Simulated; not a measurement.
# KBrO3, r2SCAN: a self-consistent calculation at fixed positions

Program: an electronic-structure code (development build), plane waves with its own PAW datasets. The cell is strained, with displaced atoms. It was generated, and needn't be a real material.

## Input

Lengths are in Å, energies in eV and positions fractional. Keys for the starting density, mixing and convergence are left out.

```yaml
crystal:
  lattice:
    - [4.520186, -0.068297, -0.057395]
    - [0.247184, 4.528219, 0.007249]
    - [0.253738, 0.30205, 4.497]
  atoms:
    - { symbol: K, position: [0.012668, 0.010995, 0.976754] }
    - { symbol: Br, position: [0.496658, 0.46176, 0.479636] }
    - { symbol: O, position: [0.610123, 0.569187, 0.137927] }
    - { symbol: O, position: [0.141034, 0.566982, 0.621992] }
    - { symbol: O, position: [0.585221, 0.093284, 0.573956] }
kpoints:
  mp_grid: { grid: [4, 4, 4], shift: [0.0, 0.5, 0.5] }
magnetization:
  spin_polarized: false
scf:
  occupations: { method: fermi_dirac }
  lower_state_search: "off"
hamiltonian:
  pseudopotentials: { kind: paw }
  xc: r2scan
basis:
  ecutwfc: 500
```

## Result

- Free energy: -6035.3544 eV per cell, -1207.0709 eV per atom (its zero depends on the PAW datasets)
- Energy extrapolated to zero smearing: -6035.3544 eV per cell
- Valence electrons: 34
- k-points at the start of the run: 32
- Spin: not polarised

Electrons near each atom are the smooth valence density's integral over a sphere (radii in Å: K 1.40, Br 1.40, O 0.95). The spheres may overlap, only waves up to 11 Å⁻¹ are summed, and the values aren't ionic charges.

| Atom | Electrons |
|---|---|
| K 1 | 7.81 |
| Br 2 | 7.72 |
| O 3 | 5.72 |
| O 4 | 5.61 |
| O 5 | 5.65 |

Long-wave Fourier components of the smooth valence density, as the integral over the cell of the density times exp(-iG·r), in electrons:

| h k l | d, Å | Re | Im |
|---|---|---|---|
| 0 1 0 | 4.520 | -2.82 | 0.08 |
| 1 0 0 | 4.514 | -3.00 | 1.46 |
| 0 0 1 | 4.499 | -2.89 | 2.58 |
| 0 1 1 | 3.307 | 6.45 | 5.58 |
| 1 1 0 | 3.254 | 6.94 | 4.31 |
| 1 0 1 | 3.252 | 11.1 | 6.02 |
| 1 -1 0 | 3.137 | 3.55 | 0.02 |
| 1 0 -1 | 3.125 | 3.16 | -2.03 |
| 0 1 -1 | 3.083 | 3.22 | -0.61 |
| 1 1 1 | 2.742 | -0.97 | -12.2 |
| 1 -1 -1 | 2.599 | 13.2 | 5.40 |
| 1 -1 1 | 2.549 | 9.09 | -7.98 |
| 1 1 -1 | 2.543 | 12.6 | -6.87 |
| 0 2 0 | 2.260 | 10.7 | -8.50 |

This state isn't known to be the ground state.
